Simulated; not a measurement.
# As2K6, a composed functional: a self-consistent calculation at fixed positions

Program: an electronic-structure code (development build), plane waves with its own PAW datasets. The cell is strained, with displaced atoms. It was generated, and needn't be a real material.

## Input

Lengths are in Å, energies in eV and positions fractional. Keys for the starting density, mixing and convergence are left out.

```yaml
crystal:
  lattice:
    - [5.679988, -0.159072, 0.140719]
    - [-2.977754, 5.205554, -0.029042]
    - [0.248777, 0.084345, 10.137125]
  atoms:
    - { symbol: As, position: [0.347936, 0.642871, 0.254371] }
    - { symbol: As, position: [0.65927, 0.370308, 0.741003] }
    - { symbol: K, position: [0.026854, 0.021202, 0.241159] }
    - { symbol: K, position: [0.031617, 0.976865, 0.718436] }
    - { symbol: K, position: [0.425878, 0.657927, 0.564956] }
    - { symbol: K, position: [0.673357, 0.359029, 0.084991] }
    - { symbol: K, position: [0.339568, 0.686974, 0.883598] }
    - { symbol: K, position: [0.678723, 0.328418, 0.396803] }
kpoints:
  mp_grid: { grid: [4, 4, 2], shift: [0.5, 0.5, 0.0] }
magnetization:
  spin_polarized: false
scf:
  occupations: { method: fermi_dirac }
  lower_state_search: "off"
hamiltonian:
  pseudopotentials: { kind: paw }
  xc: { exchange: slater, correlation: lda }
basis:
  ecutwfc: 420
```

## Result

- Free energy: -18527.3442 eV per cell, -2315.9180 eV per atom (its zero depends on the PAW datasets)
- Energy extrapolated to zero smearing: -18527.3315 eV per cell
- Valence electrons: 84
- k-points at the start of the run: 16
- Spin: not polarised

Electrons near each atom are the smooth valence density's integral over a sphere (radii in Å: As 1.40, K 1.40). The spheres may overlap, only waves up to 11 Å⁻¹ are summed, and the values aren't ionic charges.

| Atom | Electrons |
|---|---|
| As 1 | 13.89 |
| As 2 | 13.90 |
| K 3 | 7.86 |
| K 4 | 7.88 |
| K 5 | 7.87 |
| K 6 | 7.83 |
| K 7 | 7.83 |
| K 8 | 7.85 |

Long-wave Fourier components of the smooth valence density, as its integral over the cell times exp(-iG·r), in electrons:

| h k l | d, Å | Re | Im |
|---|---|---|---|
| 0 0 1 | 10.127 | -3.34 | -0.56 |
| 0 1 0 | 5.120 | -17.8 | 1.53 |
| 1 -1 0 | 5.080 | -3.48 | -2.13 |
| 0 0 2 | 5.063 | -29.0 | -1.78 |
| 1 0 0 | 4.847 | -17.0 | 1.20 |
| 1 -1 1 | 4.607 | 10.6 | -0.77 |
| 0 1 1 | 4.603 | 4.95 | -0.33 |
| 0 1 -1 | 4.535 | -4.73 | -0.27 |
| 1 -1 -1 | 4.477 | -16.9 | -3.55 |
| 1 0 1 | 4.462 | -7.11 | -2.33 |
| 1 0 -1 | 4.287 | 11.1 | -0.18 |
| 1 -1 2 | 3.652 | -10.4 | -5.08 |
| 0 1 2 | 3.634 | -3.31 | -2.02 |
| 1 0 2 | 3.595 | -0.83 | 1.47 |

This state isn't known to be the ground state.
